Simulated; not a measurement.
# La2Au4Sn4, r2SCAN: a self-consistent calculation at fixed positions

Program: an electronic-structure code (development build), plane waves with its own PAW datasets. The cell is a known structure type with other elements put in, at an estimated volume, with no exact symmetry. It was generated, and needn't be a real material.

## Input

Lengths are in Å, energies in eV and positions fractional. Keys for the starting density, mixing and convergence are left out.

```yaml
crystal:
  lattice:
    - [4.74955872, 0.02086551, 0.00937436]
    - [0.02086551, 4.89038238, -0.00753794]
    - [0.02192791, -0.01763325, 11.47965254]
  atoms:
    - { symbol: La, position: [0.28961, 0.276739, 0.724498] }
    - { symbol: La, position: [0.785956, 0.726972, 0.241608] }
    - { symbol: Au, position: [0.217921, 0.272724, 0.127483] }
    - { symbol: Au, position: [0.70929, 0.752646, 0.887707] }
    - { symbol: Au, position: [0.72977, 0.190214, 0.50646] }
    - { symbol: Au, position: [0.234435, 0.755369, 0.517388] }
    - { symbol: Sn, position: [0.272101, 0.238948, 0.389407] }
    - { symbol: Sn, position: [0.706405, 0.768242, 0.6264] }
    - { symbol: Sn, position: [0.794397, 0.267518, 0.002901] }
    - { symbol: Sn, position: [0.223986, 0.706692, 0.983891] }
kpoints:
  mp_grid: { grid: [4, 4, 2], shift: [0.0, 0.0, 0.0] }
magnetization:
  spin_polarized: false
scf:
  occupations: { method: fermi_dirac }
  lower_state_search: "off"
hamiltonian:
  pseudopotentials: { kind: paw }
  xc: r2scan
basis:
  ecutwfc: 500
```

## Result

- Free energy: -89342.4405 eV per cell, -8934.2440 eV per atom (its zero depends on the PAW datasets)
- Energy extrapolated to zero smearing: -89342.3847 eV per cell
- Valence electrons: 154
- k-points at the start of the run: 20
- Spin: not polarised

Electrons near each atom are the smooth valence density's integral over a sphere (radii in Å: La 1.40, Au 1.40, Sn 1.40). The spheres may overlap, only waves up to 11 Å⁻¹ are summed, and the values aren't ionic charges.

| Atom | Electrons |
|---|---|
| La 1 | 8.07 |
| La 2 | 8.03 |
| Au 3 | 17.97 |
| Au 4 | 17.98 |
| Au 5 | 18.01 |
| Au 6 | 17.94 |
| Sn 7 | 12.28 |
| Sn 8 | 12.43 |
| Sn 9 | 12.36 |
| Sn 10 | 12.37 |

Long-wave Fourier components of the smooth valence density, as its integral over the cell times exp(-iG·r), in electrons:

| h k l | d, Å | Re | Im |
|---|---|---|---|
| 0 0 1 | 11.479 | -3.89 | 3.44 |
| 0 0 2 | 5.740 | 44.5 | -6.75 |
| 0 1 0 | 4.890 | -0.09 | 0.84 |
| 1 0 0 | 4.749 | -1.13 | -0.83 |
| 0 1 -1 | 4.504 | 11.9 | -0.08 |
| 0 1 1 | 4.494 | -37.3 | 3.86 |
| 1 0 1 | 4.395 | -11.7 | -5.76 |
| 1 0 -1 | 4.383 | 27.1 | 11.4 |
| 0 0 3 | 3.826 | -12.1 | 9.89 |
| 0 1 -2 | 3.728 | 13.4 | -0.48 |
| 0 1 2 | 3.717 | -5.90 | 1.83 |
| 1 0 2 | 3.666 | -5.84 | -3.92 |
| 1 0 -2 | 3.652 | 11.6 | 5.10 |
| 1 1 0 | 3.422 | -11.6 | 5.23 |

This state isn't known to be the ground state.
